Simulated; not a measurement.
# Al2Ce6, a composed functional: a self-consistent calculation at fixed positions

Program: an electronic-structure code (development build), plane waves with its own PAW datasets. The cell is strained, with displaced atoms. It was generated, and needn't be a real material.

## Input

Lengths are in Å, energies in eV and positions fractional. Keys for the starting density, mixing and convergence are left out.

```yaml
crystal:
  lattice:
    - [7.022042, -0.019054, 0.13176]
    - [-3.527522, 6.104222, -0.00335]
    - [0.101977, 0.055883, 5.547824]
  atoms:
    - { symbol: Al, position: [0.363048, 0.673798, 0.18957] }
    - { symbol: Al, position: [0.6849, 0.308457, 0.755546] }
    - { symbol: Ce, position: [0.844738, 0.677045, 0.26474] }
    - { symbol: Ce, position: [0.17678, 0.83962, 0.760177] }
    - { symbol: Ce, position: [0.365691, 0.162901, 0.266633] }
    - { symbol: Ce, position: [0.189594, 0.371943, 0.763048] }
    - { symbol: Ce, position: [0.8386, 0.173958, 0.28091] }
    - { symbol: Ce, position: [0.664907, 0.832098, 0.704327] }
kpoints:
  mp_grid: { grid: [3, 3, 3], shift: [0.5, 0.0, 0.0] }
magnetization:
  spin_polarized: false
scf:
  occupations: { method: fermi_dirac }
  lower_state_search: "off"
hamiltonian:
  pseudopotentials: { kind: paw }
  xc: { exchange: { rpbe: 0.35, pbe: 0.65 }, correlation: lyp }
basis:
  ecutwfc: 420
```

## Result

- Free energy: -40517.2648 eV per cell, -5064.6581 eV per atom (its zero depends on the PAW datasets)
- Energy extrapolated to zero smearing: -40516.6690 eV per cell
- Valence electrons: 78
- k-points at the start of the run: 14
- Spin: not polarised

Electrons near each atom are the smooth valence density's integral over a sphere (radii in Å: Al 1.40, Ce 1.40). The spheres may overlap, only waves up to 11 Å⁻¹ are summed, and the values aren't ionic charges.

| Atom | Electrons |
|---|---|
| Al 1 | 1.97 |
| Al 2 | 1.95 |
| Ce 3 | 9.45 |
| Ce 4 | 9.45 |
| Ce 5 | 9.43 |
| Ce 6 | 9.43 |
| Ce 7 | 9.46 |
| Ce 8 | 9.49 |

Long-wave Fourier components of the smooth valence density, as its integral over the cell times exp(-iG·r), in electrons:

| h k l | d, Å | Re | Im |
|---|---|---|---|
| 1 -1 0 | 6.098 | 3.83 | 0.12 |
| 0 1 0 | 6.094 | 6.37 | 1.33 |
| 1 0 0 | 6.066 | 4.51 | 0.05 |
| 0 0 1 | 5.544 | -3.89 | -0.01 |
| 1 0 1 | 4.182 | 11.8 | -4.64 |
| 1 -1 1 | 4.148 | -12.0 | -0.97 |
| 0 1 1 | 4.143 | -12.3 | -1.53 |
| 0 1 -1 | 4.060 | 7.84 | 1.29 |
| 1 -1 -1 | 4.058 | 9.71 | -1.13 |
| 1 0 -1 | 4.009 | -10.4 | -3.73 |
| 1 -2 0 | 3.525 | -9.54 | -4.71 |
| 2 -1 0 | 3.509 | -9.22 | 1.56 |
| 1 1 0 | 3.507 | -9.06 | 2.70 |
| 2 -2 0 | 3.049 | -16.5 | 1.15 |

This state isn't known to be the ground state.
